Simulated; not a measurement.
# Cs2InAgBr6, HSE06: a self-consistent calculation at fixed positions

Program: an electronic-structure code (development build), plane waves with its own PAW datasets. The cell is a known structure type with other elements put in, at an estimated volume. It was generated, and needn't be a real material.

## Input

Lengths are in Å, energies in eV and positions fractional. Keys for the starting density, mixing and convergence are left out.

```yaml
crystal:
  lattice:
    - [0.0, 5.433297, 5.433297]
    - [5.433297, 0.0, 5.433297]
    - [5.433297, 5.433297, 0.0]
  atoms:
    - { symbol: Cs, position: [0.25, 0.25, 0.25] }
    - { symbol: Cs, position: [0.75, 0.75, 0.75] }
    - { symbol: In, position: [0.0, 0.0, 0.0] }
    - { symbol: Ag, position: [0.5, 0.5, 0.5] }
    - { symbol: Br, position: [0.76021, 0.23979, 0.23979] }
    - { symbol: Br, position: [0.23979, 0.76021, 0.23979] }
    - { symbol: Br, position: [0.23979, 0.76021, 0.76021] }
    - { symbol: Br, position: [0.76021, 0.23979, 0.76021] }
    - { symbol: Br, position: [0.23979, 0.23979, 0.76021] }
    - { symbol: Br, position: [0.76021, 0.76021, 0.23979] }
kpoints:
  mp_grid: { grid: [2, 2, 2], shift: [0, 0, 0] }
magnetization:
  spin_polarized: false
scf:
  occupations: { method: fermi_dirac }
hamiltonian:
  pseudopotentials: { kind: paw }
  xc: hse06
basis:
  ecutwfc: 420
```

## Result

The hybrid ran on the mesh above. Its free energy and density were then corrected to a 3×3×3 mesh, by adding the change that a PBE run showed between the two meshes.

- Free energy: -41269.4882 eV per cell, -4126.9488 eV per atom (its zero depends on the PAW datasets)
- Valence electrons: 92
- k-points at the start of the run: 3
- Spin: not polarised

Electrons near each atom are the smooth valence density's integral over a sphere (radii in Å: Cs 1.40, In 1.40, Ag 1.40, Br 1.40). The spheres may overlap, only waves up to 11 Å⁻¹ are summed, and the values aren't ionic charges.

| Atom | Electrons |
|---|---|
| Cs 1 | 6.68 |
| Cs 2 | 6.68 |
| In 3 | 11.44 |
| Ag 4 | 17.88 |
| Br 5 | 6.15 |
| Br 6 | 6.15 |
| Br 7 | 6.15 |
| Br 8 | 6.15 |
| Br 9 | 6.15 |
| Br 10 | 6.15 |

Long-wave Fourier components of the smooth valence density, as its integral over the cell times exp(-iG·r), in electrons:

| h k l | d, Å | Re | Im |
|---|---|---|---|
| 0 0 1 | 6.274 | -3.78 | 0.00 |
| 0 1 0 | 6.274 | -3.78 | 0.00 |
| 1 0 0 | 6.274 | -3.78 | 0.00 |
| 1 1 1 | 6.274 | -3.78 | 0.00 |
| 0 1 1 | 5.433 | 25.6 | 0.00 |
| 1 0 1 | 5.433 | 25.6 | 0.00 |
| 1 1 0 | 5.433 | 25.6 | 0.00 |
| 1 2 1 | 3.842 | 24.2 | 0.00 |
| 2 1 1 | 3.842 | 24.2 | 0.00 |
| 0 1 -1 | 3.842 | 24.2 | 0.00 |
| 1 0 -1 | 3.842 | 24.2 | 0.00 |
| 1 1 2 | 3.842 | 24.2 | 0.00 |
| 1 -1 0 | 3.842 | 24.2 | 0.00 |
| 0 1 2 | 3.276 | -5.85 | 0.00 |

This state isn't known to be the ground state.
